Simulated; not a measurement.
# BaTiO3, a composed functional: a self-consistent calculation at fixed positions

Program: an electronic-structure code (development build), plane waves with its own PAW datasets. The cell matches entry 1559964 of the Crystallography Open Database, at 1.035 times its volume per atom.

## Input

Lengths are in Å, energies in eV and positions fractional. Keys for the starting density, mixing and convergence are left out.

```yaml
crystal:
  lattice:
    - [4.03660479, 0.0, 0.0]
    - [0.0, 4.03660479, 0.0]
    - [0.0, 0.0, 4.06953103]
  atoms:
    - { symbol: Ba, position: [0.0, 0.0, 0.0] }
    - { symbol: Ti, position: [0.5, 0.5, 0.522] }
    - { symbol: O, position: [0.5, 0.5, 0.979] }
    - { symbol: O, position: [0.5, 0.0, 0.488] }
    - { symbol: O, position: [0.0, 0.5, 0.488] }
kpoints:
  mp_grid: { grid: [5, 5, 5], shift: [0.0, 0.0, 0.0] }
magnetization:
  spin_polarized: false
scf:
  occupations: { method: fermi_dirac }
  lower_state_search: "off"
hamiltonian:
  pseudopotentials: { kind: paw }
  xc:
    exchange: { pbe: { weight: 1.0, kappa: 0.597, mu: 0.259 } }
    correlation: pbesol
basis:
  ecutwfc: 420
```

## Result

- Free energy: -10220.4145 eV per cell, -2044.0829 eV per atom (its zero depends on the PAW datasets)
- Energy extrapolated to zero smearing: -10220.4145 eV per cell
- Valence electrons: 40
- k-points at the start of the run: 18
- Spin: not polarised

Electrons near each atom are the smooth valence density's integral over a sphere (radii in Å: Ba 1.40, Ti 1.40, O 0.95). The spheres may overlap, only waves up to 11 Å⁻¹ are summed, and the values aren't ionic charges.

| Atom | Electrons |
|---|---|
| Ba 1 | 7.42 |
| Ti 2 | 11.65 |
| O 3 | 5.70 |
| O 4 | 5.69 |
| O 5 | 5.69 |

Long-wave Fourier components of the smooth valence density, as its integral over the cell times exp(-iG·r), in electrons:

| h k l | d, Å | Re | Im |
|---|---|---|---|
| 0 0 1 | 4.069 | -8.50 | 1.12 |
| 0 1 0 | 4.037 | -8.53 | 0.00 |
| 1 0 0 | 4.037 | -8.53 | 0.00 |
| 0 1 1 | 2.866 | 5.63 | -1.56 |
| 0 1 -1 | 2.866 | 5.63 | 1.56 |
| 1 0 1 | 2.866 | 5.63 | -1.56 |
| 1 0 -1 | 2.866 | 5.63 | 1.56 |
| 1 1 0 | 2.854 | 5.61 | 0.00 |
| 1 -1 0 | 2.854 | 5.61 | 0.00 |
| 1 1 1 | 2.337 | 7.17 | 1.86 |
| 1 1 -1 | 2.337 | 7.17 | -1.86 |
| 1 -1 1 | 2.337 | 7.17 | 1.86 |
| 1 -1 -1 | 2.337 | 7.17 | -1.86 |
| 0 0 2 | 2.035 | 14.9 | 0.45 |

This state isn't known to be the ground state.
